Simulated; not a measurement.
# SrZrO3K2P2Cu2, r2SCAN +U: a self-consistent calculation at fixed positions

Program: an electronic-structure code (development build), plane waves with its own PAW datasets. The cell is a stack of two films. It was generated, and needn't be a real material.

## Input

Lengths are in Å, energies in eV and positions fractional. Keys for the starting density, mixing and convergence are left out.

```yaml
crystal:
  lattice:
    - [4.147953, 0.00262, 0.053977]
    - [0.00262, 4.015471, -0.024028]
    - [0.162066, -0.072143, 12.449861]
  atoms:
    - { symbol: Sr, position: [0.302574, 0.891507, 0.236043] }
    - { symbol: Zr, position: [0.810355, 0.365975, 0.080433] }
    - { symbol: O, position: [0.83184, 0.363853, 0.227209] }
    - { symbol: O, position: [0.317522, 0.393992, 0.07319] }
    - { symbol: O, position: [0.810415, 0.873002, 0.07541] }
    - { symbol: K, position: [0.743069, 0.413216, 0.796479] }
    - { symbol: K, position: [0.26899, 0.929029, 0.610764] }
    - { symbol: P, position: [0.748475, 0.447667, 0.498313] }
    - { symbol: P, position: [0.262271, 0.921702, 0.901487] }
    - { symbol: Cu, position: [0.750664, 0.911345, 0.390117], spin: 1.0 }
    - { symbol: Cu, position: [0.272592, 0.419005, 0.388301], spin: 1.0 }
kpoints:
  mp_grid: { grid: [4, 5, 2], shift: [0.5, 0.5, 0.0] }
magnetization:
  spin_polarized: true
scf:
  occupations: { method: cold, width: 0.089 }
hamiltonian:
  pseudopotentials: { kind: paw }
  xc: r2scan
  hubbard:
    projectors: all-electron-ortho-atomic
    sites: [{ species: Cu, l: d, u_eff: 1.59 }]
basis:
  ecutwfc: 500
```

## Result

- Free energy: -27325.1558 eV per cell, -2484.1051 eV per atom (its zero depends on the PAW datasets)
- Energy extrapolated to zero smearing: -27325.1550 eV per cell
- Valence electrons: 106
- k-points at the start of the run: 20
- Spin: collinear
- Total spin moment of the cell: about 2.0 μB

Electrons near each atom are the smooth valence density's integral over a sphere (radii in Å: Sr 1.40, Zr 1.40, O 0.95, K 1.40, P 1.39, Cu 1.40). The spheres may overlap, only waves up to 11 Å⁻¹ are summed, and the values aren't ionic charges. The spin moments are the program's own, from other spheres that don't overlap.

| Atom | Electrons | Spin moment, μB |
|---|---|---|
| Sr 1 | 8.09 | -0.01 |
| Zr 2 | 10.92 | -0.01 |
| O 3 | 5.75 | 0.01 |
| O 4 | 5.73 | 0.13 |
| O 5 | 5.80 | 0.09 |
| K 6 | 7.89 | 0.05 |
| K 7 | 7.88 | 0.01 |
| P 8 | 4.52 | 0.01 |
| P 9 | 4.02 | 1.17 |
| Cu 10 | 18.47 | 0.00 |
| Cu 11 | 18.40 | 0.00 |

Long-wave Fourier components of the smooth valence density, as its integral over the cell times exp(-iG·r), in electrons:

| h k l | d, Å | Re | Im |
|---|---|---|---|
| 0 0 1 | 12.446 | -11.4 | -33.6 |
| 0 0 2 | 6.223 | 5.57 | 15.0 |
| 0 0 3 | 4.149 | 8.55 | -31.7 |
| 1 0 0 | 4.147 | -0.35 | 6.28 |
| 0 1 0 | 4.015 | -4.54 | -4.68 |
| 1 0 1 | 3.965 | 6.45 | 6.13 |
| 1 0 -1 | 3.904 | 2.48 | 8.66 |
| 0 1 -1 | 3.835 | -4.11 | -7.84 |
| 0 1 1 | 3.808 | -7.33 | -4.47 |
| 1 0 2 | 3.493 | -0.51 | -3.62 |
| 1 0 -2 | 3.410 | 0.87 | 4.53 |
| 0 1 -2 | 3.392 | 1.82 | 2.49 |
| 0 1 2 | 3.356 | -1.90 | -1.27 |
| 0 0 4 | 3.111 | -27.4 | -5.51 |

This state isn't known to be the ground state.
